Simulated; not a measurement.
# S2CBrH3, PBE: a self-consistent calculation at fixed positions

Program: an electronic-structure code (development build), plane waves with its own PAW datasets. The system is an isolated atom, molecule or cluster in a periodic box.

## Input

Lengths are in Å, energies in eV and positions fractional. Keys for the starting density, mixing and convergence are left out.

```yaml
crystal:
  lattice:
    - [13.710062, 0.0, 0.0]
    - [0.0, 14.484692, 0.0]
    - [0.0, 0.0, 12.707822]
  atoms:
    - { symbol: S, position: [0.540434767, 0.367496047, 0.517057694] }
    - { symbol: S, position: [0.561089428, 0.480327198, 0.418881146] }
    - { symbol: C, position: [0.567949138, 0.569669448, 0.517930199] }
    - { symbol: Br, position: [0.38825989, 0.401646358, 0.565236508] }
    - { symbol: H, position: [0.598100249, 0.632503953, 0.484611293] }
    - { symbol: H, position: [0.494205489, 0.582651757, 0.546124097] }
    - { symbol: H, position: [0.61174011, 0.545752491, 0.581118854] }
kpoints:
  mp_grid: { grid: [1, 1, 1], shift: [0.0, 0.0, 0.0] }
magnetization:
  spin_polarized: false
scf:
  occupations: { method: fermi_dirac }
  lower_state_search: "off"
hamiltonian:
  pseudopotentials: { kind: paw }
  xc: pbe
basis:
  ecutwfc: 420
```

## Result

- Free energy: -4886.2733 eV per cell, -698.0390 eV per atom (its zero depends on the PAW datasets)
- Energy extrapolated to zero smearing: -4886.2733 eV per cell
- Valence electrons: 26
- k-points at the start of the run: 1
- Spin: not polarised

Electrons near each atom are the smooth valence density's integral over a sphere (radii in Å: S 1.32, C 1.06, Br 1.40, H 0.66). The spheres may overlap, only waves up to 11 Å⁻¹ are summed, and the values aren't ionic charges.

| Atom | Electrons |
|---|---|
| S 1 | 5.35 |
| S 2 | 5.56 |
| C 3 | 4.56 |
| Br 4 | 6.07 |
| H 5 | 0.87 |
| H 6 | 0.87 |
| H 7 | 0.91 |

Long-wave Fourier components of the smooth valence density, as its integral over the cell times exp(-iG·r), in electrons:

| h k l | d, Å | Re | Im |
|---|---|---|---|
| 0 1 0 | 14.485 | -21.1 | -5.87 |
| 1 0 0 | 13.710 | -22.1 | 1.96 |
| 0 0 1 | 12.708 | -23.3 | 1.53 |
| 1 1 0 | 9.957 | 15.6 | 2.88 |
| 1 -1 0 | 9.957 | 20.3 | -6.74 |
| 0 1 1 | 9.553 | 20.0 | 4.36 |
| 0 1 -1 | 9.553 | 17.7 | 5.91 |
| 1 0 1 | 9.320 | 21.9 | -2.88 |
| 1 0 -1 | 9.320 | 17.8 | -0.98 |
| 1 1 1 | 7.838 | -16.5 | -3.08 |
| 1 1 -1 | 7.838 | -11.3 | -1.72 |
| 1 -1 1 | 7.838 | -19.0 | 7.49 |
| 1 -1 -1 | 7.838 | -17.2 | 4.64 |
| 0 2 0 | 7.242 | 10.0 | 7.17 |

This state isn't known to be the ground state.
